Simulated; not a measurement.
# Mg2Co4O8, a composed functional: a self-consistent calculation at fixed positions

Program: an electronic-structure code (development build), plane waves with its own PAW datasets. The cell is a known structure type with other elements put in, at an estimated volume. It was generated, and needn't be a real material.

## Input

Lengths are in Å, energies in eV and positions fractional. Keys for the starting density, mixing and convergence are left out.

```yaml
crystal:
  lattice:
    - [0.0, 3.88579389, 3.88579389]
    - [3.88579389, 0.0, 3.88579389]
    - [3.88579389, 3.88579389, 0.0]
  atoms:
    - { symbol: Mg, position: [0.0, 0.0, 0.0] }
    - { symbol: Mg, position: [0.25, 0.25, 0.25] }
    - { symbol: Co, position: [0.625, 0.625, 0.625] }
    - { symbol: Co, position: [0.125, 0.625, 0.625] }
    - { symbol: Co, position: [0.625, 0.625, 0.125] }
    - { symbol: Co, position: [0.625, 0.125, 0.625] }
    - { symbol: O, position: [0.3873, 0.3873, 0.3873] }
    - { symbol: O, position: [0.4119, 0.8627, 0.8627] }
    - { symbol: O, position: [0.3873, 0.3873, 0.8381] }
    - { symbol: O, position: [0.8627, 0.4119, 0.8627] }
    - { symbol: O, position: [0.8381, 0.3873, 0.3873] }
    - { symbol: O, position: [0.8627, 0.8627, 0.8627] }
    - { symbol: O, position: [0.3873, 0.8381, 0.3873] }
    - { symbol: O, position: [0.8627, 0.8627, 0.4119] }
kpoints:
  mp_grid: { grid: [4, 4, 4], shift: [0.0, 0.0, 0.0] }
magnetization:
  spin_polarized: false
scf:
  occupations: { method: fermi_dirac }
  lower_state_search: "off"
hamiltonian:
  pseudopotentials: { kind: paw }
  xc: { exchange: r2scan, correlation: pbe }
basis:
  ecutwfc: 500
```

## Result

- Free energy: -28931.0063 eV per cell, -2066.5004 eV per atom (its zero depends on the PAW datasets)
- Energy extrapolated to zero smearing: -28931.0063 eV per cell
- Valence electrons: 136
- k-points at the start of the run: 8
- Spin: not polarised

Electrons near each atom are the smooth valence density's integral over a sphere (radii in Å: Mg 1.40, Co 1.39, O 0.95). The spheres may overlap, only waves up to 11 Å⁻¹ are summed, and the values aren't ionic charges.

| Atom | Electrons |
|---|---|
| Mg 1 | 10.72 |
| Mg 2 | 10.72 |
| Co 3 | 18.67 |
| Co 4 | 18.67 |
| Co 5 | 18.67 |
| Co 6 | 18.67 |
| O 7 | 5.92 |
| O 8 | 5.92 |
| O 9 | 5.92 |
| O 10 | 5.92 |
| O 11 | 5.92 |
| O 12 | 5.92 |
| O 13 | 5.92 |
| O 14 | 5.92 |

Long-wave Fourier components of the smooth valence density, as its integral over the cell times exp(-iG·r), in electrons:

| h k l | d, Å | Re | Im |
|---|---|---|---|
| 0 0 1 | 4.487 | -15.7 | 15.7 |
| 0 1 0 | 4.487 | -15.7 | 15.7 |
| 1 0 0 | 4.487 | -15.7 | 15.7 |
| 1 1 1 | 4.487 | -15.7 | -15.7 |
| 0 1 -1 | 2.748 | 14.5 | 0.00 |
| 1 0 -1 | 2.748 | 14.5 | 0.00 |
| 1 1 2 | 2.748 | 14.5 | 0.00 |
| 1 2 1 | 2.748 | 14.5 | 0.00 |
| 1 -1 0 | 2.748 | 14.5 | 0.00 |
| 2 1 1 | 2.748 | 14.5 | 0.00 |
| 0 1 2 | 2.343 | 20.9 | 20.9 |
| 0 2 1 | 2.343 | 20.9 | 20.9 |
| 1 0 2 | 2.343 | 20.9 | 20.9 |
| 1 1 -1 | 2.343 | 20.9 | -20.9 |

This state isn't known to be the ground state.
